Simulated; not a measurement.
# N2C3H2, PBE: a self-consistent calculation at fixed positions

Program: an electronic-structure code (development build), plane waves with its own PAW datasets. The system is an isolated atom, molecule or cluster in a periodic box.

## Input

Lengths are in Å, energies in eV and positions fractional. Keys for the starting density, mixing and convergence are left out.

```yaml
crystal:
  lattice:
    - [12.260236, 0.0, 0.0]
    - [0.0, 10.995741, 0.0]
    - [0.0, 0.0, 10.567051]
  atoms:
    - { symbol: "N", position: [0.622508088, 0.548458446, 0.443497354], spin: 0.0 }
    - { symbol: C, position: [0.535840953, 0.616534636, 0.412399131], spin: 1.0 }
    - { symbol: C, position: [0.611917246, 0.476444224, 0.553721354], spin: 1.0 }
    - { symbol: "N", position: [0.503566052, 0.497154394, 0.587600869], spin: 0.0 }
    - { symbol: C, position: [0.450476451, 0.56746895, 0.515895417], spin: 0.0 }
    - { symbol: H, position: [0.631313806, 0.383465364, 0.521993262], spin: 0.0 }
    - { symbol: H, position: [0.368686194, 0.588719359, 0.52420114], spin: 0.0 }
kpoints:
  mp_grid: { grid: [1, 1, 1], shift: [0.0, 0.0, 0.0] }
magnetization:
  spin_polarized: true
scf:
  occupations: { method: fermi_dirac }
hamiltonian:
  pseudopotentials: { kind: paw }
  xc: pbe
basis:
  ecutwfc: 420
```

## Result

- Free energy: -1545.8851 eV per cell, -220.8407 eV per atom (its zero depends on the PAW datasets)
- Energy extrapolated to zero smearing: -1545.8734 eV per cell
- Valence electrons: 24
- k-points at the start of the run: 1
- Spin: collinear
- Total spin moment of the cell: about 2.0 μB

Electrons near each atom are the smooth valence density's integral over a sphere (radii in Å: N 1.02, C 1.06, H 0.66). The spheres may overlap, only waves up to 11 Å⁻¹ are summed, and the values aren't ionic charges. The spin moments are the program's own, from other spheres that don't overlap.

| Atom | Electrons | Spin moment, μB |
|---|---|---|
| N 1 | 5.35 | 0.03 |
| C 2 | 4.10 | 0.31 |
| C 3 | 4.60 | 0.15 |
| N 4 | 5.53 | 0.02 |
| C 5 | 4.77 | 0.07 |
| H 6 | 0.83 | -0.01 |
| H 7 | 0.93 | 0.00 |

Long-wave Fourier components of the smooth valence density, as its integral over the cell times exp(-iG·r), in electrons:

| h k l | d, Å | Re | Im |
|---|---|---|---|
| 1 0 0 | 12.260 | -20.0 | 5.74 |
| 0 1 0 | 10.996 | -21.1 | 4.82 |
| 0 0 1 | 10.567 | -21.0 | 0.75 |
| 1 1 0 | 8.186 | 17.6 | -9.44 |
| 1 -1 0 | 8.186 | 17.7 | -0.91 |
| 1 0 1 | 8.004 | 18.5 | -5.94 |
| 1 0 -1 | 8.004 | 16.5 | -4.11 |
| 0 1 1 | 7.619 | 20.5 | -5.40 |
| 0 1 -1 | 7.619 | 16.6 | -2.97 |
| 1 1 1 | 6.471 | -17.9 | 10.5 |
| 1 1 -1 | 6.471 | -13.1 | 6.02 |
| 1 -1 1 | 6.471 | -14.5 | 1.31 |
| 1 -1 -1 | 6.471 | -16.2 | 0.38 |
| 2 0 0 | 6.130 | 11.0 | -7.53 |

This state isn't known to be the ground state.
